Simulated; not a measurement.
# Be2F11Ba2Cs, a composed functional: a self-consistent calculation at fixed positions

Program: an electronic-structure code (development build), plane waves with its own PAW datasets. The cell is a known structure type with other elements put in, then strained and with its atoms displaced. It was generated, and needn't be a real material.

## Input

Lengths are in Å, energies in eV and positions fractional. Keys for the starting density, mixing and convergence are left out.

```yaml
crystal:
  lattice:
    - [0.08489, 5.953418, 0.15557]
    - [5.766054, 0.08489, -0.030713]
    - [2.963762, 2.825206, -7.443125]
  atoms:
    - { symbol: Be, position: [0.630776, 0.643313, 0.729667] }
    - { symbol: Be, position: [0.392626, 0.363771, 0.250333] }
    - { symbol: F, position: [0.585761, 0.56856, 0.273643] }
    - { symbol: F, position: [0.585767, 0.141452, 0.257675] }
    - { symbol: F, position: [0.154659, 0.138646, 0.259313] }
    - { symbol: F, position: [0.14194, 0.590884, 0.264004] }
    - { symbol: F, position: [0.424801, 0.84838, 0.741397] }
    - { symbol: F, position: [0.411101, 0.417614, 0.713697] }
    - { symbol: F, position: [0.860825, 0.42943, 0.72134] }
    - { symbol: F, position: [0.880968, 0.875253, 0.728271] }
    - { symbol: F, position: [0.255809, 0.255512, 0.503263] }
    - { symbol: F, position: [0.753275, 0.764207, 0.488974] }
    - { symbol: F, position: [0.495116, 0.471705, 0.999934] }
    - { symbol: Ba, position: [0.771545, 0.257332, 0.486161] }
    - { symbol: Ba, position: [0.251186, 0.757729, 0.503918] }
    - { symbol: Cs, position: [0.007501, 0.029406, 0.99718] }
kpoints:
  mp_grid: { grid: [3, 4, 3], shift: [0.0, 0.5, 0.5] }
magnetization:
  spin_polarized: false
scf:
  occupations: { method: fermi_dirac, width: 0.0207 }
  lower_state_search: "off"
hamiltonian:
  pseudopotentials: { kind: paw }
  xc: { exchange: r2scan, correlation: pbe }
basis:
  ecutwfc: 500
```

## Result

- Free energy: -26723.4412 eV per cell, -1670.2151 eV per atom (its zero depends on the PAW datasets)
- Energy extrapolated to zero smearing: -26723.4173 eV per cell
- Valence electrons: 110
- k-points at the start of the run: 18
- Spin: not polarised

Electrons near each atom are the smooth valence density's integral over a sphere (radii in Å: Be 1.31, F 0.96, Ba 1.40, Cs 1.40). The spheres may overlap, only waves up to 11 Å⁻¹ are summed, and the values aren't ionic charges.

| Atom | Electrons |
|---|---|
| Be 1 | 2.63 |
| Be 2 | 2.75 |
| F 3 | 6.72 |
| F 4 | 6.73 |
| F 5 | 6.70 |
| F 6 | 6.67 |
| F 7 | 6.72 |
| F 8 | 6.69 |
| F 9 | 6.70 |
| F 10 | 6.68 |
| F 11 | 6.67 |
| F 12 | 6.71 |
| F 13 | 6.61 |
| Ba 14 | 7.35 |
| Ba 15 | 7.35 |
| Cs 16 | 6.69 |

Long-wave Fourier components of the smooth valence density, as its integral over the cell times exp(-iG·r), in electrons:

| h k l | d, Å | Re | Im |
|---|---|---|---|
| 0 0 1 | 7.498 | -22.1 | -0.95 |
| 1 0 0 | 5.628 | -7.08 | -1.20 |
| 1 0 1 | 5.431 | -7.33 | 0.23 |
| 0 1 1 | 5.401 | -7.94 | -2.05 |
| 0 1 0 | 5.359 | -7.73 | -2.16 |
| 1 1 1 | 4.201 | 15.2 | 0.34 |
| 1 -1 0 | 4.079 | 16.1 | -0.82 |
| 1 0 -1 | 3.928 | 4.81 | -1.93 |
| 0 1 2 | 3.798 | 3.67 | -0.79 |
| 0 1 -1 | 3.755 | 8.54 | -1.95 |
| 0 0 2 | 3.749 | -16.2 | -1.80 |
| 1 0 2 | 3.731 | 4.01 | -0.01 |
| 1 1 0 | 3.710 | 8.38 | 0.96 |
| 1 -1 -1 | 3.651 | 7.76 | -1.20 |

This state isn't known to be the ground state.
